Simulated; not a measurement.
# Dy2S4Rb2, a composed functional: a self-consistent calculation at fixed positions

Program: an electronic-structure code (development build), plane waves with its own PAW datasets. The cell is strained, with displaced atoms. It was generated, and needn't be a real material.

## Input

Lengths are in Å, energies in eV and positions fractional. Keys for the starting density, mixing and convergence are left out.

```yaml
crystal:
  lattice:
    - [6.338865, 3.584106, -0.014464]
    - [-2.090955, 3.546001, -0.020768]
    - [2.118877, 1.153063, 7.785142]
  atoms:
    - { symbol: Dy, position: [0.998408, 0.496847, 0.499144] }
    - { symbol: Dy, position: [0.52832, 0.02836, 0.498766] }
    - { symbol: S, position: [0.26284, 0.497525, 0.70248] }
    - { symbol: S, position: [0.794357, 0.015135, 0.69661] }
    - { symbol: S, position: [0.213051, 0.007035, 0.31897] }
    - { symbol: S, position: [0.736208, 0.502056, 0.306316] }
    - { symbol: Rb, position: [0.026549, 0.008825, 0.981685] }
    - { symbol: Rb, position: [0.487549, 0.512443, 0.988934] }
kpoints:
  mp_grid: { grid: [3, 5, 3], shift: [0.0, 0.0, 0.5] }
magnetization:
  spin_polarized: false
scf:
  occupations: { method: fermi_dirac }
  lower_state_search: "off"
hamiltonian:
  pseudopotentials: { kind: paw }
  xc:
    exchange: { pbe: { weight: 1.0, kappa: 0.704, mu: 0.1124 } }
    correlation: pbesol
basis:
  ecutwfc: 420
```

## Result

- Free energy: -30916.0855 eV per cell, -3864.5107 eV per atom (its zero depends on the PAW datasets)
- Energy extrapolated to zero smearing: -30915.2993 eV per cell
- Valence electrons: 82
- k-points at the start of the run: 23
- Spin: not polarised

Electrons near each atom are the smooth valence density's integral over a sphere (radii in Å: Dy 1.40, S 1.32, Rb 1.40). The spheres may overlap, only waves up to 11 Å⁻¹ are summed, and the values aren't ionic charges.

| Atom | Electrons |
|---|---|
| Dy 1 | 17.83 |
| Dy 2 | 17.76 |
| S 3 | 5.24 |
| S 4 | 5.29 |
| S 5 | 5.26 |
| S 6 | 5.29 |
| Rb 7 | 7.48 |
| Rb 8 | 7.46 |

Long-wave Fourier components of the smooth valence density, as the integral over the cell of the density times exp(-iG·r), in electrons:

| h k l | d, Å | Re | Im |
|---|---|---|---|
| 0 0 1 | 7.790 | -28.7 | 1.50 |
| 1 0 0 | 6.959 | 2.04 | 1.41 |
| 1 0 1 | 6.168 | -0.34 | -4.16 |
| 1 0 -1 | 4.566 | -1.52 | -4.82 |
| 0 1 0 | 4.116 | -0.27 | -3.45 |
| 1 0 2 | 3.926 | -0.06 | 1.66 |
| 0 0 2 | 3.895 | 28.5 | 3.26 |
| 0 1 -1 | 3.654 | -0.42 | 2.87 |
| 0 1 1 | 3.624 | 0.09 | 3.36 |
| 2 0 1 | 3.595 | -17.1 | 4.53 |
| 1 -1 0 | 3.565 | -15.7 | 0.45 |
| 1 1 0 | 3.521 | -14.7 | 3.18 |
| 2 0 0 | 3.480 | 24.0 | -5.19 |
| 1 -1 1 | 3.457 | 24.3 | 1.35 |

This state isn't known to be the ground state. Spin polarisation was switched off, and a magnetic state may lie much lower.
